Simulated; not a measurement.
# Te2Na4, PBE: a self-consistent calculation at fixed positions

Program: an electronic-structure code (development build), plane waves with its own PAW datasets. The cell is a crystal's, with a point defect. It was generated, and needn't be a real material.

## Input

Lengths are in Å, energies in eV and positions fractional. Keys for the starting density, mixing and convergence are left out.

```yaml
crystal:
  lattice:
    - [-3.646312, 7.326076, 3.70265]
    - [3.650207, 0.015147, 3.676251]
    - [3.651185, 3.65839, 0.014169]
  atoms:
    - { symbol: Te, position: [0.101034, 0.378753, 0.282095] }
    - { symbol: Na, position: [0.637773, 0.856282, 0.219163] }
    - { symbol: Na, position: [0.368692, 0.15892, 0.752727] }
    - { symbol: Na, position: [0.878632, 0.678636, 0.684029] }
    - { symbol: Na, position: [0.99405, 0.994429, 0.000514] }
    - { symbol: Te, position: [0.483225, 0.523752, 0.997408] }
kpoints:
  mp_grid: { grid: [2, 4, 4], shift: [0.0, 0.5, 0.0] }
magnetization:
  spin_polarized: false
scf:
  occupations: { method: fermi_dirac, width: 0.0116 }
  lower_state_search: "off"
hamiltonian:
  pseudopotentials: { kind: paw }
  xc: pbe
basis:
  ecutwfc: 420
```

## Result

- Free energy: -19908.8860 eV per cell, -3318.1477 eV per atom (its zero depends on the PAW datasets)
- Energy extrapolated to zero smearing: -19908.8860 eV per cell
- Valence electrons: 68
- k-points at the start of the run: 16
- Spin: not polarised

Electrons near each atom are the smooth valence density's integral over a sphere (radii in Å: Te 1.40, Na 1.40). The spheres may overlap, only waves up to 11 Å⁻¹ are summed, and the values aren't ionic charges.

| Atom | Electrons |
|---|---|
| Te 1 | 14.09 |
| Na 2 | 8.23 |
| Na 3 | 8.21 |
| Na 4 | 8.23 |
| Na 5 | 8.31 |
| Te 6 | 14.13 |

Long-wave Fourier components of the smooth valence density, as its integral over the cell times exp(-iG·r), in electrons:

| h k l | d, Å | Re | Im |
|---|---|---|---|
| 1 0 0 | 8.472 | 0.50 | -3.98 |
| 0 1 0 | 4.419 | -8.19 | -0.06 |
| 0 1 1 | 4.410 | -3.11 | 7.16 |
| 1 0 1 | 4.404 | -10.7 | -5.94 |
| 1 1 1 | 4.239 | 17.6 | 4.68 |
| 2 0 0 | 4.236 | 21.5 | -1.02 |
| 0 0 1 | 4.217 | 15.5 | -4.60 |
| 1 -1 0 | 4.216 | 22.5 | 7.86 |
| 1 1 0 | 3.676 | -13.6 | 1.96 |
| 2 0 1 | 3.657 | -13.9 | -1.49 |
| 1 -1 -1 | 3.650 | -12.8 | 0.00 |
| 2 1 1 | 3.376 | 0.15 | 3.11 |
| 1 0 -1 | 3.357 | -7.91 | 3.48 |
| 2 -1 0 | 3.349 | -4.23 | 2.54 |

This state isn't known to be the ground state.
